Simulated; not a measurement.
# Ti4CS2, PBE: a self-consistent calculation at fixed positions

Program: an electronic-structure code (development build), plane waves with its own PAW datasets. The cell is a crystal's, with a point defect. It was generated, and needn't be a real material.

## Input

Lengths are in Å, energies in eV and positions fractional. Keys for the starting density, mixing and convergence are left out.

```yaml
crystal:
  lattice:
    - [1.616175, 2.801181, -0.000644]
    - [-1.612309, 2.798949, 0.000314]
    - [-0.003343, -0.000663, 11.272403]
  atoms:
    - { symbol: Ti, position: [0.329923, 0.326761, 0.099853] }
    - { symbol: Ti, position: [0.649787, 0.687103, 0.602616] }
    - { symbol: Ti, position: [0.339208, 0.326517, 0.404978] }
    - { symbol: Ti, position: [0.654168, 0.667913, 0.899271] }
    - { symbol: C, position: [0.016202, 0.012651, 0.496624] }
    - { symbol: S, position: [0.668818, 0.668107, 0.252337] }
    - { symbol: S, position: [0.346337, 0.340507, 0.746415] }
kpoints:
  mp_grid: { grid: [6, 6, 2], shift: [0.5, 0.5, 0.5] }
magnetization:
  spin_polarized: false
scf:
  occupations: { method: fermi_dirac }
  lower_state_search: "off"
hamiltonian:
  pseudopotentials: { kind: paw }
  xc: pbe
basis:
  ecutwfc: 420
```

## Result

- Free energy: -12061.3323 eV per cell, -1723.0475 eV per atom (its zero depends on the PAW datasets)
- Energy extrapolated to zero smearing: -12061.2622 eV per cell
- Valence electrons: 64
- k-points at the start of the run: 36
- Spin: not polarised

Electrons near each atom are the smooth valence density's integral over a sphere (radii in Å: Ti 1.40, C 1.06, S 1.32). The spheres may overlap, only waves up to 11 Å⁻¹ are summed, and the values aren't ionic charges.

| Atom | Electrons |
|---|---|
| Ti 1 | 10.83 |
| Ti 2 | 11.28 |
| Ti 3 | 11.34 |
| Ti 4 | 10.84 |
| C 5 | 3.91 |
| S 6 | 5.56 |
| S 7 | 5.61 |

Long-wave Fourier components of the smooth valence density, as its integral over the cell times exp(-iG·r), in electrons:

| h k l | d, Å | Re | Im |
|---|---|---|---|
| 0 0 1 | 11.272 | -4.18 | 0.41 |
| 0 0 2 | 5.636 | 6.90 | -0.21 |
| 0 0 3 | 3.757 | -2.92 | -0.56 |
| 0 0 4 | 2.818 | -15.0 | 1.21 |
| 1 1 0 | 2.800 | -13.7 | -0.65 |
| 1 0 0 | 2.799 | -15.1 | -0.73 |
| 0 1 0 | 2.795 | -12.5 | 0.03 |
| 1 1 -1 | 2.718 | -11.4 | -0.67 |
| 1 1 1 | 2.717 | 7.78 | 0.34 |
| 1 0 -1 | 2.717 | 7.82 | 1.27 |
| 1 0 1 | 2.716 | -11.1 | -0.65 |
| 0 1 1 | 2.713 | -12.9 | -0.03 |
| 0 1 -1 | 2.713 | 7.59 | 0.15 |
| 1 1 -2 | 2.508 | -0.67 | -1.00 |

This state isn't known to be the ground state.
